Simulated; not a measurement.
# NaCr4As3, RPBE with spin-orbit coupling: a self-consistent calculation at fixed positions

Program: an electronic-structure code (development build), plane waves with its own PAW datasets. The cell is a known structure type with other elements put in, at an estimated volume. It was generated, and needn't be a real material.

## Input

Lengths are in Å, energies in eV and positions fractional. Keys for the starting density, mixing and convergence are left out.

```yaml
crystal:
  lattice:
    - [2.024382, 3.506326, 0.0]
    - [-2.024382, 3.506326, 0.0]
    - [0.0, -2.337551, 10.204165]
  atoms:
    - { symbol: Na, position: [0.5, 0.5, 0.5] }
    - { symbol: Cr, position: [0.09568, 0.09568, 0.28704], spin: 3, spin_axis: [0.0, -0.22329, 0.97475] }
    - { symbol: Cr, position: [0.90432, 0.90432, 0.71296], spin: -3, spin_axis: [0.0, -0.22329, 0.97475] }
    - { symbol: Cr, position: [0.29908, 0.29908, 0.89724], spin: 3, spin_axis: [0.0, -0.22329, 0.97475] }
    - { symbol: Cr, position: [0.70092, 0.70092, 0.10276], spin: -3, spin_axis: [0.0, -0.22329, 0.97475] }
    - { symbol: As, position: [0.22053, 0.22053, 0.66159] }
    - { symbol: As, position: [0.77947, 0.77947, 0.33841] }
    - { symbol: As, position: [0.0, 0.0, 0.0] }
kpoints:
  mp_grid: { grid: [5, 5, 2], shift: [0.0, 0.0, 0.0] }
magnetization:
  noncollinear: true
  spin_orbit: true
scf:
  occupations: { method: fermi_dirac }
hamiltonian:
  pseudopotentials: { kind: paw_fr }
  xc: rpbe
basis:
  ecutwfc: 420
```

## Result

- Free energy: -29604.3084 eV per cell, -3700.5386 eV per atom (its zero depends on the PAW datasets)
- Energy extrapolated to zero smearing: -29604.1815 eV per cell
- Valence electrons: 110
- k-points at the start of the run: 30
- Spin: spinor wavefunctions
- Total spin moment of the cell: about (0.0, 0.0, 0.0) μB

Electrons near each atom are the smooth valence density's integral over a sphere (radii in Å: Na 1.40, Cr 1.40, As 1.40). The spheres may overlap, only waves up to 11 Å⁻¹ are summed, and the values aren't ionic charges. The spin moments are the program's own, under a smooth weight round each atom that overlaps its neighbours', so an atom can show some of a neighbour's spin and they needn't add up to the total.

| Atom | Electrons | Spin moment (x, y, z), μB |
|---|---|---|
| Na 1 | 8.45 | 0.00, 0.00, 0.00 |
| Cr 2 | 13.32 | 0.00, -0.23, 2.76 |
| Cr 3 | 13.32 | 0.00, 0.23, -2.76 |
| Cr 4 | 13.24 | 0.00, -0.25, 2.83 |
| Cr 5 | 13.24 | 0.00, 0.25, -2.83 |
| As 6 | 14.49 | 0.00, 0.00, 0.03 |
| As 7 | 14.49 | 0.00, 0.00, -0.03 |
| As 8 | 14.33 | 0.00, 0.00, 0.00 |

Long-wave Fourier components of the smooth valence density, as its integral over the cell times exp(-iG·r), in electrons:

| h k l | d, Å | Re | Im |
|---|---|---|---|
| 0 0 1 | 10.204 | 5.78 | 0.00 |
| 0 0 2 | 5.102 | -5.52 | 0.00 |
| 0 1 0 | 3.484 | 18.7 | 0.00 |
| 1 0 0 | 3.484 | 18.7 | 0.00 |
| 1 1 -1 | 3.483 | 18.7 | 0.00 |
| 0 1 -1 | 3.418 | -11.8 | 0.00 |
| 1 0 -1 | 3.418 | -11.8 | 0.00 |
| 1 1 0 | 3.418 | -11.8 | 0.00 |
| 0 0 3 | 3.401 | 31.3 | 0.00 |
| 0 1 1 | 3.188 | 24.8 | 0.00 |
| 1 0 1 | 3.188 | 24.8 | 0.00 |
| 1 1 -2 | 3.188 | 24.8 | 0.00 |
| 0 1 -2 | 3.043 | -17.9 | 0.00 |
| 1 0 -2 | 3.043 | -17.9 | 0.00 |

This state isn't known to be the ground state.
